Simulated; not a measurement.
# Mn2TeCl6, a composed functional: a self-consistent calculation at fixed positions

Program: an electronic-structure code (development build), plane waves with its own PAW datasets. The cell is a known structure type with other elements put in, then strained and with its atoms displaced. It was generated, and needn't be a real material.

## Input

Lengths are in Å, energies in eV and positions fractional. Keys for the starting density, mixing and convergence are left out.

```yaml
crystal:
  lattice:
    - [-0.041451, 4.766219, 4.55911]
    - [4.640205, 0.054682, 4.462976]
    - [4.699953, 4.729834, -0.005066]
  atoms:
    - { symbol: Mn, position: [0.245948, 0.322406, 0.228451] }
    - { symbol: Mn, position: [0.72996, 0.75638, 0.749629] }
    - { symbol: Te, position: [0.023366, 0.025978, 0.960601] }
    - { symbol: Cl, position: [0.793731, 0.215972, 0.26164] }
    - { symbol: Cl, position: [0.268671, 0.751895, 0.227783] }
    - { symbol: Cl, position: [0.230183, 0.795323, 0.762375] }
    - { symbol: Cl, position: [0.787889, 0.254727, 0.72198] }
    - { symbol: Cl, position: [0.260945, 0.201192, 0.767854] }
    - { symbol: Cl, position: [0.773894, 0.734939, 0.225791] }
kpoints:
  mp_grid: { grid: [4, 4, 4], shift: [0.0, 0.5, 0.0] }
magnetization:
  spin_polarized: false
scf:
  occupations: { method: fermi_dirac, width: 0.0978 }
  lower_state_search: "off"
hamiltonian:
  pseudopotentials: { kind: paw }
  xc: { exchange: r2scan, correlation: pbe }
basis:
  ecutwfc: 500
```

## Result

- Free energy: -21290.1820 eV per cell, -2365.5758 eV per atom (its zero depends on the PAW datasets)
- Energy extrapolated to zero smearing: -21290.1534 eV per cell
- Valence electrons: 88
- k-points at the start of the run: 32
- Spin: not polarised

Electrons near each atom are the smooth valence density's integral over a sphere (radii in Å: Mn 1.40, Te 1.40, Cl 1.28). The spheres may overlap, only waves up to 11 Å⁻¹ are summed, and the values aren't ionic charges.

| Atom | Electrons |
|---|---|
| Mn 1 | 13.71 |
| Mn 2 | 13.69 |
| Te 3 | 15.52 |
| Cl 4 | 6.36 |
| Cl 5 | 6.32 |
| Cl 6 | 6.65 |
| Cl 7 | 6.39 |
| Cl 8 | 6.87 |
| Cl 9 | 6.33 |

Long-wave Fourier components of the smooth valence density, as its integral over the cell times exp(-iG·r), in electrons:

| h k l | d, Å | Re | Im |
|---|---|---|---|
| 1 0 0 | 5.425 | 15.0 | -2.10 |
| 0 0 1 | 5.367 | 15.6 | 2.89 |
| 1 1 1 | 5.358 | 19.2 | -1.42 |
| 0 1 0 | 5.274 | 11.3 | -0.49 |
| 1 0 1 | 4.720 | -2.39 | -4.71 |
| 0 1 1 | 4.690 | -1.62 | 10.4 |
| 1 1 0 | 4.512 | -1.98 | -3.65 |
| 1 1 2 | 3.334 | 23.9 | 3.31 |
| 1 -1 0 | 3.320 | 23.1 | 6.25 |
| 2 1 1 | 3.294 | 23.0 | -2.98 |
| 1 0 -1 | 3.288 | 22.9 | -5.23 |
| 0 1 -1 | 3.230 | 21.3 | -10.2 |
| 1 2 1 | 3.216 | 21.4 | -10.3 |
| 2 0 1 | 2.851 | 11.0 | -0.64 |

This state isn't known to be the ground state.
